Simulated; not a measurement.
# Re2Mn2O8Ni, a composed functional: a self-consistent calculation at fixed positions

Program: an electronic-structure code (development build), plane waves with its own PAW datasets. The cell is a crystal's, with a point defect. It was generated, and needn't be a real material.

## Input

Lengths are in Å, energies in eV and positions fractional. Keys for the starting density, mixing and convergence are left out.

```yaml
crystal:
  lattice:
    - [4.916076, -0.052825, 0.023764]
    - [-0.06195, 5.792714, 0.051573]
    - [-0.225504, 0.049162, 5.018872]
  atoms:
    - { symbol: Re, position: [0.9881, 0.16168, 0.272392] }
    - { symbol: Re, position: [0.999215, 0.857066, 0.749121] }
    - { symbol: Mn, position: [0.520818, 0.673269, 0.257702] }
    - { symbol: Mn, position: [0.511808, 0.303185, 0.764771] }
    - { symbol: O, position: [0.202071, 0.107972, 0.913456] }
    - { symbol: O, position: [0.810948, 0.102231, 0.542917] }
    - { symbol: O, position: [0.772026, 0.907428, 0.060807] }
    - { symbol: O, position: [0.205492, 0.901438, 0.42581] }
    - { symbol: O, position: [0.262823, 0.367544, 0.410246] }
    - { symbol: O, position: [0.74043, 0.354144, 0.104046] }
    - { symbol: O, position: [0.73539, 0.625575, 0.605334] }
    - { symbol: O, position: [0.250762, 0.613197, 0.877715] }
    - { symbol: Ni, position: [0.035079, 0.687805, 0.180516] }
kpoints:
  mp_grid: { grid: [4, 3, 4], shift: [0.5, 0.5, 0.0] }
magnetization:
  spin_polarized: false
scf:
  occupations: { method: fermi_dirac, width: 0.1207 }
  lower_state_search: "off"
hamiltonian:
  pseudopotentials: { kind: paw }
  xc:
    exchange: { pbe: { weight: 1.0, kappa: 0.464, mu: 0.1121 } }
    correlation: { pbe: { weight: 1.0, beta: 0.0767 } }
basis:
  ecutwfc: 420
```

## Result

- Free energy: -39339.7462 eV per cell, -3026.1343 eV per atom (its zero depends on the PAW datasets)
- Energy extrapolated to zero smearing: -39339.3302 eV per cell
- Valence electrons: 126
- k-points at the start of the run: 24
- Spin: not polarised

Electrons near each atom are the smooth valence density's integral over a sphere (radii in Å: Re 1.40, Mn 1.40, O 0.95, Ni 1.38). The spheres may overlap, only waves up to 11 Å⁻¹ are summed, and the values aren't ionic charges.

| Atom | Electrons |
|---|---|
| Re 1 | 15.16 |
| Re 2 | 14.57 |
| Mn 3 | 14.43 |
| Mn 4 | 14.31 |
| O 5 | 5.70 |
| O 6 | 5.98 |
| O 7 | 5.74 |
| O 8 | 5.77 |
| O 9 | 5.61 |
| O 10 | 5.67 |
| O 11 | 5.59 |
| O 12 | 5.59 |
| Ni 13 | 18.40 |

Long-wave Fourier components of the smooth valence density, as its integral over the cell times exp(-iG·r), in electrons:

| h k l | d, Å | Re | Im |
|---|---|---|---|
| 0 1 0 | 5.791 | -0.02 | 12.2 |
| 0 0 1 | 5.019 | 4.66 | -13.7 |
| 1 0 0 | 4.911 | 17.7 | -0.06 |
| 0 1 1 | 3.828 | 10.5 | 11.4 |
| 1 -1 0 | 3.784 | 17.1 | -11.4 |
| 0 1 -1 | 3.759 | -16.5 | -1.11 |
| 1 1 0 | 3.708 | 22.6 | 14.1 |
| 1 0 -1 | 3.582 | 3.42 | 11.7 |
| 1 0 1 | 3.443 | 3.55 | -12.6 |
| 1 -1 -1 | 3.086 | -26.8 | -13.2 |
| 1 1 -1 | 3.009 | 16.5 | 6.93 |
| 1 -1 1 | 2.962 | 14.0 | 0.11 |
| 1 1 1 | 2.957 | -19.2 | 10.4 |
| 0 2 0 | 2.896 | -24.1 | -11.2 |

This state isn't known to be the ground state.
